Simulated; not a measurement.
# Fe2O4H4, PBE +U: a self-consistent calculation at fixed positions

Program: an electronic-structure code (development build), plane waves with its own PAW datasets. The cell matches entry 9017381 of the Crystallography Open Database, at 1.044 times its volume per atom.

## Input

Lengths are in Å, energies in eV and positions fractional. Keys for the starting density, mixing and convergence are left out.

```yaml
crystal:
  lattice:
    - [1.55701759, 6.35486333, 0.0]
    - [1.55701759, -6.35486333, 0.0]
    - [0.0, 0.0, -3.93159621]
  symmetry: { detect: false, time_reversal: true }
  atoms:
    - { symbol: Fe, position: [0.6863, 0.3137, 0.75], spin: 4.0 }
    - { symbol: Fe, position: [0.3137, 0.6863, 0.25], spin: 4.0 }
    - { symbol: O, position: [0.2842, 0.7158, 0.75] }
    - { symbol: O, position: [0.7158, 0.2842, 0.25] }
    - { symbol: O, position: [0.0724, 0.9276, 0.75] }
    - { symbol: O, position: [0.9276, 0.0724, 0.25] }
    - { symbol: H, position: [0.0143, 0.9857, 0.6337] }
    - { symbol: H, position: [0.9857, 0.0143, 0.1337] }
    - { symbol: H, position: [0.9857, 0.0143, 0.3663] }
    - { symbol: H, position: [0.0143, 0.9857, 0.8663] }
kpoints:
  mp_grid: { grid: [6, 6, 5], shift: [0.0, 0.0, 0.5] }
magnetization:
  spin_polarized: true
scf:
  occupations: { method: fermi_dirac }
  lower_state_search: standard
hamiltonian:
  pseudopotentials: { kind: paw }
  xc: pbe
  hubbard:
    projectors: all-electron-ortho-atomic
    sites: [{ species: Fe, l: d, u_eff: 3.94 }]
basis:
  ecutwfc: 420
```

## Result

- Free energy: -11281.3725 eV per cell, -1128.1372 eV per atom (its zero depends on the PAW datasets)
- Energy extrapolated to zero smearing: -11281.3575 eV per cell
- Valence electrons: 60
- k-points at the start of the run: 92
- Spin: collinear
- Total spin moment of the cell: about 0.0 μB

Electrons near each atom are the smooth valence density's integral over a sphere (radii in Å: Fe 1.40, O 0.95, H 0.66). The spheres may overlap, only waves up to 11 Å⁻¹ are summed, and the values aren't ionic charges. The spin moments are the program's own, from other spheres that don't overlap.

| Atom | Electrons | Spin moment, μB |
|---|---|---|
| Fe 1 | 15.97 | 3.25 |
| Fe 2 | 15.97 | -3.25 |
| O 3 | 5.78 | -0.01 |
| O 4 | 5.78 | 0.01 |
| O 5 | 6.24 | 0.01 |
| O 6 | 6.24 | -0.01 |
| H 7 | 1.48 | 0.00 |
| H 8 | 1.48 | 0.00 |
| H 9 | 1.48 | 0.00 |
| H 10 | 1.48 | 0.00 |

Long-wave Fourier components of the smooth valence density, as its integral over the cell times exp(-iG·r), in electrons:

| h k l | d, Å | Re | Im |
|---|---|---|---|
| 1 -1 0 | 6.355 | -20.7 | 0.00 |
| 1 -1 1 | 3.344 | 20.9 | 0.00 |
| 1 -1 -1 | 3.344 | -20.9 | 0.00 |
| 2 -2 0 | 3.177 | 5.20 | 0.00 |
| 0 1 0 | 3.025 | -0.76 | 0.00 |
| 1 0 0 | 3.025 | -0.76 | 0.00 |
| 1 -2 0 | 2.509 | 27.1 | 0.00 |
| 2 -1 0 | 2.509 | 27.1 | 0.00 |
| 2 -2 1 | 2.471 | -6.02 | 0.00 |
| 2 -2 -1 | 2.471 | 6.02 | 0.00 |
| 0 1 1 | 2.397 | 7.42 | 0.00 |
| 0 1 -1 | 2.397 | -7.42 | 0.00 |
| 1 0 1 | 2.397 | -7.42 | 0.00 |
| 1 0 -1 | 2.397 | 7.42 | 0.00 |

This state isn't known to be the ground state.
